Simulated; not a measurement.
# Ba2F2Zn2Sb2, r2SCAN: a self-consistent calculation at fixed positions

Program: an electronic-structure code (development build), plane waves with its own PAW datasets. The cell matches entry 7203813 of the Crystallography Open Database, at 0.980 times its volume per atom.

## Input

Lengths are in Å, energies in eV and positions fractional. Keys for the starting density, mixing and convergence are left out.

```yaml
crystal:
  lattice:
    - [4.40892, 0.0, 0.0]
    - [0.0, 4.40892, 0.0]
    - [0.0, 0.0, 9.714068]
  atoms:
    - { symbol: Ba, position: [0.75, 0.75, 0.35079] }
    - { symbol: Ba, position: [0.25, 0.25, 0.64921] }
    - { symbol: F, position: [0.25, 0.75, 0.5] }
    - { symbol: F, position: [0.75, 0.25, 0.5] }
    - { symbol: Zn, position: [0.25, 0.75, 0.0] }
    - { symbol: Zn, position: [0.75, 0.25, 0.0] }
    - { symbol: Sb, position: [0.25, 0.25, 0.16604] }
    - { symbol: Sb, position: [0.75, 0.75, 0.83396] }
kpoints:
  mp_grid: { grid: [4, 4, 2], shift: [0.5, 0.5, 0.5] }
magnetization:
  spin_polarized: false
scf:
  occupations: { method: fermi_dirac }
  lower_state_search: "off"
hamiltonian:
  pseudopotentials: { kind: paw }
  xc: r2scan
basis:
  ecutwfc: 500
```

## Result

- Free energy: -33208.4046 eV per cell, -4151.0506 eV per atom (its zero depends on the PAW datasets)
- Energy extrapolated to zero smearing: -33208.4046 eV per cell
- Valence electrons: 88
- k-points at the start of the run: 3
- Spin: not polarised

Electrons near each atom are the smooth valence density's integral over a sphere (radii in Å: Ba 1.40, F 0.96, Zn 1.40, Sb 1.40). The spheres may overlap, only waves up to 11 Å⁻¹ are summed, and the values aren't ionic charges.

| Atom | Electrons |
|---|---|
| Ba 1 | 7.35 |
| Ba 2 | 7.35 |
| F 3 | 6.74 |
| F 4 | 6.74 |
| Zn 5 | 11.20 |
| Zn 6 | 11.20 |
| Sb 7 | 13.27 |
| Sb 8 | 13.27 |

Long-wave Fourier components of the smooth valence density, as its integral over the cell times exp(-iG·r), in electrons:

| h k l | d, Å | Re | Im |
|---|---|---|---|
| 0 0 1 | 9.714 | 13.1 | 0.00 |
| 0 0 2 | 4.857 | 17.7 | 0.00 |
| 0 1 1 | 4.015 | -10.6 | 0.00 |
| 0 1 -1 | 4.015 | 10.6 | 0.00 |
| 1 0 1 | 4.015 | -10.6 | 0.00 |
| 1 0 -1 | 4.015 | 10.6 | 0.00 |
| 0 1 2 | 3.264 | -24.1 | 0.00 |
| 0 1 -2 | 3.264 | 24.1 | 0.00 |
| 1 0 2 | 3.264 | -24.1 | 0.00 |
| 1 0 -2 | 3.264 | 24.1 | 0.00 |
| 0 0 3 | 3.238 | -5.55 | 0.00 |
| 1 1 0 | 3.118 | 2.83 | 0.00 |
| 1 -1 0 | 3.118 | -2.83 | 0.00 |
| 1 1 1 | 2.968 | 0.85 | 0.00 |

This state isn't known to be the ground state.
